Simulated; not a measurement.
# Y2Ge4AgAl3, PBE: a self-consistent calculation at fixed positions

Program: an electronic-structure code (development build), plane waves with its own PAW datasets. The cell is a crystal's, with a point defect. It was generated, and needn't be a real material.

## Input

Lengths are in Å, energies in eV and positions fractional. Keys for the starting density, mixing and convergence are left out.

```yaml
crystal:
  lattice:
    - [6.274758, 3.529786, -0.010646]
    - [-2.164472, 3.656028, -0.054962]
    - [4.254915, -0.143846, 7.207696]
  atoms:
    - { symbol: "Y", position: [0.982483, 0.028053, 0.012002] }
    - { symbol: "Y", position: [0.500514, 0.468664, 0.981897] }
    - { symbol: Ge, position: [0.028883, 0.667113, 0.270226] }
    - { symbol: Ge, position: [0.539477, 0.135425, 0.249045] }
    - { symbol: Ge, position: [0.441047, 0.872403, 0.739169] }
    - { symbol: Ge, position: [0.961964, 0.403676, 0.769034] }
    - { symbol: Ag, position: [0.358148, 0.282202, 0.619636] }
    - { symbol: Al, position: [0.845907, 0.813803, 0.616853] }
    - { symbol: Al, position: [0.121581, 0.137633, 0.368981] }
    - { symbol: Al, position: [0.648736, 0.714806, 0.359953] }
kpoints:
  mp_grid: { grid: [3, 5, 3], shift: [0.0, 0.5, 0.0] }
magnetization:
  spin_polarized: false
scf:
  occupations: { method: fermi_dirac }
  lower_state_search: "off"
hamiltonian:
  pseudopotentials: { kind: paw }
  xc: pbe
basis:
  ecutwfc: 420
```

## Result

- Free energy: -34082.8839 eV per cell, -3408.2884 eV per atom (its zero depends on the PAW datasets)
- Energy extrapolated to zero smearing: -34082.8272 eV per cell
- Valence electrons: 106
- k-points at the start of the run: 23
- Spin: not polarised

Electrons near each atom are the smooth valence density's integral over a sphere (radii in Å: Y 1.40, Ge 1.40, Ag 1.40, Al 1.40). The spheres may overlap, only waves up to 11 Å⁻¹ are summed, and the values aren't ionic charges.

| Atom | Electrons |
|---|---|
| Y 1 | 8.84 |
| Y 2 | 8.80 |
| Ge 3 | 13.37 |
| Ge 4 | 13.12 |
| Ge 5 | 13.13 |
| Ge 6 | 13.05 |
| Ag 7 | 18.25 |
| Al 8 | 2.01 |
| Al 9 | 2.18 |
| Al 10 | 2.11 |

Long-wave Fourier components of the smooth valence density, as its integral over the cell times exp(-iG·r), in electrons:

| h k l | d, Å | Re | Im |
|---|---|---|---|
| 0 0 1 | 7.184 | 0.26 | 10.5 |
| 1 0 0 | 6.444 | -8.81 | -11.1 |
| 1 0 1 | 6.427 | 18.2 | 2.36 |
| 0 1 -1 | 4.101 | -8.47 | 11.3 |
| 0 1 0 | 4.045 | -1.55 | -12.9 |
| 1 0 -1 | 3.993 | -2.87 | 16.5 |
| 1 0 2 | 3.981 | -11.7 | 13.8 |
| 1 -1 1 | 3.693 | -15.9 | 10.6 |
| 1 1 0 | 3.623 | -17.4 | 12.8 |
| 2 0 1 | 3.599 | -17.9 | -11.5 |
| 0 0 2 | 3.592 | -28.9 | -9.11 |
| 1 -1 2 | 3.312 | 40.5 | -7.81 |
| 1 1 -1 | 3.265 | -9.30 | 0.23 |
| 1 -1 0 | 3.258 | -8.93 | -11.2 |

This state isn't known to be the ground state.
